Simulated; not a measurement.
# Cd4P6Co2, r2SCAN: a self-consistent calculation at fixed positions

Program: an electronic-structure code (development build), plane waves with its own PAW datasets. The cell is a known structure type with other elements put in, then strained and with its atoms displaced. It was generated, and needn't be a real material.

## Input

Lengths are in Å, energies in eV and positions fractional. Keys for the starting density, mixing and convergence are left out.

```yaml
crystal:
  lattice:
    - [4.026078, 4.223674, 0.056912]
    - [3.924036, -4.133559, 0.026093]
    - [1.159255, -0.010468, -6.979234]
  atoms:
    - { symbol: Cd, position: [0.138434, 0.857136, 0.993469] }
    - { symbol: Cd, position: [0.861815, 0.144056, 0.50405] }
    - { symbol: Cd, position: [0.646847, 0.36504, 0.939699] }
    - { symbol: Cd, position: [0.355466, 0.638851, 0.426099] }
    - { symbol: P, position: [0.198126, 0.105462, 0.679218] }
    - { symbol: P, position: [0.109812, 0.188021, 0.17582] }
    - { symbol: P, position: [0.039301, 0.450426, 0.955323] }
    - { symbol: P, position: [0.452687, 0.023726, 0.459227] }
    - { symbol: P, position: [0.432733, 0.354652, 0.236808] }
    - { symbol: P, position: [0.356192, 0.432685, 0.733887] }
    - { symbol: Co, position: [0.613318, 0.858467, 0.948866] }
    - { symbol: Co, position: [0.867033, 0.610759, 0.44907] }
kpoints:
  mp_grid: { grid: [3, 3, 3], shift: [0.0, 0.5, 0.0] }
magnetization:
  spin_polarized: false
scf:
  occupations: { method: gaussian, width: 0.01 }
  lower_state_search: "off"
hamiltonian:
  pseudopotentials: { kind: paw }
  xc: r2scan
basis:
  ecutwfc: 500
```

## Result

- Free energy: -47880.0838 eV per cell, -3990.0070 eV per atom (its zero depends on the PAW datasets)
- Energy extrapolated to zero smearing: -47880.0831 eV per cell
- Valence electrons: 144
- k-points at the start of the run: 14
- Spin: not polarised

Electrons near each atom are the smooth valence density's integral over a sphere (radii in Å: Cd 1.40, P 1.39, Co 1.39). The spheres may overlap, only waves up to 11 Å⁻¹ are summed, and the values aren't ionic charges.

| Atom | Electrons |
|---|---|
| Cd 1 | 19.00 |
| Cd 2 | 18.92 |
| Cd 3 | 19.15 |
| Cd 4 | 19.25 |
| P 5 | 5.00 |
| P 6 | 4.95 |
| P 7 | 4.95 |
| P 8 | 4.89 |
| P 9 | 5.01 |
| P 10 | 4.94 |
| Co 11 | 16.04 |
| Co 12 | 16.05 |

Long-wave Fourier components of the smooth valence density, as its integral over the cell times exp(-iG·r), in electrons:

| h k l | d, Å | Re | Im |
|---|---|---|---|
| 0 0 1 | 6.991 | 0.61 | -0.05 |
| 1 0 0 | 5.794 | -1.64 | 9.23 |
| 0 1 0 | 5.655 | -4.42 | 10.1 |
| 1 0 1 | 4.720 | -21.8 | -5.70 |
| 0 1 1 | 4.667 | 20.2 | 10.5 |
| 1 0 -1 | 4.240 | -5.82 | 1.91 |
| 1 -1 0 | 4.178 | -8.03 | -0.02 |
| 0 1 -1 | 4.168 | 5.38 | -2.51 |
| 1 1 0 | 3.927 | 28.7 | -5.67 |
| 1 1 1 | 3.673 | 1.38 | -1.24 |
| 1 -1 -1 | 3.597 | -1.76 | -27.3 |
| 1 -1 1 | 3.575 | 4.21 | -26.7 |
| 0 0 2 | 3.495 | 67.3 | 36.4 |
| 1 1 -1 | 3.219 | -0.21 | -0.61 |

This state isn't known to be the ground state.
